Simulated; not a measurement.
# As4KBrO6, a composed functional: a self-consistent calculation at fixed positions

Program: an electronic-structure code (development build), plane waves with its own PAW datasets. The cell is a known structure type with other elements put in, at an estimated volume. It was generated, and needn't be a real material.

## Input

Lengths are in Å, energies in eV and positions fractional. Keys for the starting density, mixing and convergence are left out.

```yaml
crystal:
  lattice:
    - [5.217263, 0.0, 0.0]
    - [-2.608632, 4.518287, 0.0]
    - [0.0, 0.0, 8.833953]
  atoms:
    - { symbol: As, position: [0.33333, 0.66667, 0.29528] }
    - { symbol: As, position: [0.66667, 0.33333, 0.29528] }
    - { symbol: As, position: [0.33333, 0.66667, 0.70472] }
    - { symbol: As, position: [0.66667, 0.33333, 0.70472] }
    - { symbol: K, position: [0.0, 0.0, 0.0] }
    - { symbol: Br, position: [0.0, 0.0, 0.5] }
    - { symbol: O, position: [0.5, 0.5, 0.1861] }
    - { symbol: O, position: [0.0, 0.5, 0.1861] }
    - { symbol: O, position: [0.5, 0.0, 0.1861] }
    - { symbol: O, position: [0.5, 0.5, 0.8139] }
    - { symbol: O, position: [0.5, 0.0, 0.8139] }
    - { symbol: O, position: [0.0, 0.5, 0.8139] }
kpoints:
  mp_grid: { grid: [4, 4, 2], shift: [0.0, 0.0, 0.5] }
magnetization:
  spin_polarized: false
scf:
  occupations: { method: fermi_dirac }
  lower_state_search: "off"
hamiltonian:
  pseudopotentials: { kind: paw }
  xc: { exchange: r2scan, correlation: pbe }
basis:
  ecutwfc: 500
```

## Result

- Free energy: -27204.2897 eV per cell, -2267.0241 eV per atom (its zero depends on the PAW datasets)
- Energy extrapolated to zero smearing: -27204.2897 eV per cell
- Valence electrons: 112
- k-points at the start of the run: 4
- Spin: not polarised

Electrons near each atom are the smooth valence density's integral over a sphere (radii in Å: As 1.40, K 1.40, Br 1.40, O 0.95). The spheres may overlap, only waves up to 11 Å⁻¹ are summed, and the values aren't ionic charges.

| Atom | Electrons |
|---|---|
| As 1 | 15.16 |
| As 2 | 15.16 |
| As 3 | 15.16 |
| As 4 | 15.16 |
| K 5 | 7.79 |
| Br 6 | 6.08 |
| O 7 | 5.86 |
| O 8 | 5.86 |
| O 9 | 5.86 |
| O 10 | 5.86 |
| O 11 | 5.86 |
| O 12 | 5.86 |

Long-wave Fourier components of the smooth valence density, as its integral over the cell times exp(-iG·r), in electrons:

| h k l | d, Å | Re | Im |
|---|---|---|---|
| 0 0 1 | 8.834 | -0.36 | 0.00 |
| 0 1 0 | 4.518 | -23.3 | 0.00 |
| 1 0 0 | 4.518 | -23.3 | 0.00 |
| 1 -1 0 | 4.518 | -23.3 | 0.00 |
| 0 0 2 | 4.417 | -50.4 | 0.00 |
| 0 1 1 | 4.023 | 4.47 | 0.00 |
| 0 1 -1 | 4.023 | 4.47 | 0.00 |
| 1 0 1 | 4.023 | 4.47 | 0.00 |
| 1 0 -1 | 4.023 | 4.47 | 0.00 |
| 1 -1 1 | 4.023 | 4.47 | 0.00 |
| 1 -1 -1 | 4.023 | 4.47 | 0.00 |
| 0 1 2 | 3.159 | 31.8 | 0.00 |
| 0 1 -2 | 3.159 | 31.8 | 0.00 |
| 1 0 2 | 3.159 | 31.8 | 0.00 |

This state isn't known to be the ground state.
